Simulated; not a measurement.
# Rh4La2, PBE: a self-consistent calculation at fixed positions

Program: an electronic-structure code (development build), plane waves with its own PAW datasets. The cell is a known structure type with other elements put in, then strained and with its atoms displaced. It was generated, and needn't be a real material.

## Input

Lengths are in Å, energies in eV and positions fractional. Keys for the starting density, mixing and convergence are left out.

```yaml
crystal:
  lattice:
    - [-0.003045, 3.777442, 3.725501]
    - [3.780389, -0.032203, 3.75466]
    - [3.810819, 3.837031, -0.062633]
  atoms:
    - { symbol: Rh, position: [0.639748, 0.625875, 0.621309] }
    - { symbol: Rh, position: [0.131069, 0.613005, 0.635868] }
    - { symbol: Rh, position: [0.657548, 0.622372, 0.107269] }
    - { symbol: Rh, position: [0.606353, 0.134903, 0.620642] }
    - { symbol: La, position: [0.006664, 0.996488, 0.983526] }
    - { symbol: La, position: [0.218585, 0.27383, 0.236003] }
kpoints:
  mp_grid: { grid: [4, 4, 4], shift: [0.0, 0.5, 0.0] }
magnetization:
  spin_polarized: false
scf:
  occupations: { method: fermi_dirac }
  lower_state_search: "off"
hamiltonian:
  pseudopotentials: { kind: paw }
  xc: pbe
basis:
  ecutwfc: 420
```

## Result

- Free energy: -38115.4410 eV per cell, -6352.5735 eV per atom (its zero depends on the PAW datasets)
- Energy extrapolated to zero smearing: -38115.3847 eV per cell
- Valence electrons: 90
- k-points at the start of the run: 32
- Spin: not polarised

Electrons near each atom are the smooth valence density's integral over a sphere (radii in Å: Rh 1.40, La 1.40). The spheres may overlap, only waves up to 11 Å⁻¹ are summed, and the values aren't ionic charges.

| Atom | Electrons |
|---|---|
| Rh 1 | 16.41 |
| Rh 2 | 16.45 |
| Rh 3 | 16.43 |
| Rh 4 | 16.40 |
| La 5 | 8.42 |
| La 6 | 8.43 |

Long-wave Fourier components of the smooth valence density, as the integral over the cell of the density times exp(-iG·r), in electrons:

| h k l | d, Å | Re | Im |
|---|---|---|---|
| 0 0 1 | 4.443 | -10.8 | 14.6 |
| 0 1 0 | 4.396 | -15.0 | 11.4 |
| 1 0 0 | 4.351 | -9.64 | 13.5 |
| 1 1 1 | 4.346 | -13.0 | -12.5 |
| 1 0 1 | 3.822 | 3.72 | -1.23 |
| 0 1 1 | 3.797 | -0.90 | 0.95 |
| 1 1 0 | 3.771 | -4.76 | -0.13 |
| 0 1 -1 | 2.717 | 6.38 | 1.88 |
| 1 1 2 | 2.703 | 6.23 | 1.61 |
| 1 0 -1 | 2.687 | 6.71 | 2.37 |
| 1 -1 0 | 2.684 | 6.08 | -2.71 |
| 1 2 1 | 2.664 | 6.22 | 0.71 |
| 2 1 1 | 2.652 | 5.61 | 2.67 |
| 1 0 2 | 2.323 | 11.3 | 16.0 |

This state isn't known to be the ground state.
